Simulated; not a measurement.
# Br3NLi6, PBE: a self-consistent calculation at fixed positions

Program: an electronic-structure code (development build), plane waves with its own PAW datasets. The cell is strained, with displaced atoms. It was generated, and needn't be a real material.

## Input

Lengths are in Å, energies in eV and positions fractional. Keys for the starting density, mixing and convergence are left out.

```yaml
crystal:
  lattice:
    - [0.021787, 4.537674, 4.489888]
    - [4.51852, 0.094188, 4.417487]
    - [4.592488, 4.53924, 0.02022]
  atoms:
    - { symbol: Br, position: [0.998319, 0.979217, 0.020355] }
    - { symbol: Br, position: [0.749804, 0.743244, 0.756987] }
    - { symbol: Br, position: [0.247306, 0.230354, 0.266816] }
    - { symbol: "N", position: [0.501042, 0.49766, 0.490977] }
    - { symbol: Li, position: [0.302998, 0.700335, 0.319724] }
    - { symbol: Li, position: [0.310878, 0.677082, 0.676642] }
    - { symbol: Li, position: [0.697592, 0.324865, 0.679016] }
    - { symbol: Li, position: [0.696339, 0.33713, 0.30225] }
    - { symbol: Li, position: [0.318889, 0.298587, 0.687237] }
    - { symbol: Li, position: [0.694944, 0.66566, 0.318654] }
kpoints:
  mp_grid: { grid: [4, 4, 4], shift: [0.5, 0.0, 0.0] }
magnetization:
  spin_polarized: false
scf:
  occupations: { method: fermi_dirac }
  lower_state_search: "off"
hamiltonian:
  pseudopotentials: { kind: paw }
  xc: pbe
basis:
  ecutwfc: 420
```

## Result

- Free energy: -9969.8490 eV per cell, -996.9849 eV per atom (its zero depends on the PAW datasets)
- Energy extrapolated to zero smearing: -9969.8490 eV per cell
- Valence electrons: 44
- k-points at the start of the run: 32
- Spin: not polarised

Electrons near each atom are the smooth valence density's integral over a sphere (radii in Å: Br 1.40, N 1.02, Li 1.40). The spheres may overlap, only waves up to 11 Å⁻¹ are summed, and the values aren't ionic charges.

| Atom | Electrons |
|---|---|
| Br 1 | 6.10 |
| Br 2 | 6.06 |
| Br 3 | 6.06 |
| N 4 | 5.24 |
| Li 5 | 3.64 |
| Li 6 | 3.63 |
| Li 7 | 3.37 |
| Li 8 | 3.87 |
| Li 9 | 3.48 |
| Li 10 | 3.86 |

Long-wave Fourier components of the smooth valence density, as its integral over the cell times exp(-iG·r), in electrons:

| h k l | d, Å | Re | Im |
|---|---|---|---|
| 1 1 1 | 5.240 | -5.76 | -0.22 |
| 1 0 0 | 5.207 | -4.51 | 0.21 |
| 0 0 1 | 5.207 | -5.70 | -1.06 |
| 0 1 0 | 5.095 | -5.17 | 0.70 |
| 0 1 1 | 4.544 | 6.02 | 0.30 |
| 1 0 1 | 4.490 | 5.64 | 0.23 |
| 1 1 0 | 4.443 | 5.72 | -1.04 |
| 1 1 2 | 3.228 | 12.9 | -0.11 |
| 1 0 -1 | 3.196 | 12.1 | 1.01 |
| 2 1 1 | 3.192 | 11.9 | 0.59 |
| 1 -1 0 | 3.160 | 12.0 | -1.78 |
| 1 2 1 | 3.158 | 12.7 | 0.49 |
| 0 1 -1 | 3.126 | 11.8 | 1.08 |
| 0 1 2 | 2.751 | -0.69 | -0.45 |

This state isn't known to be the ground state.
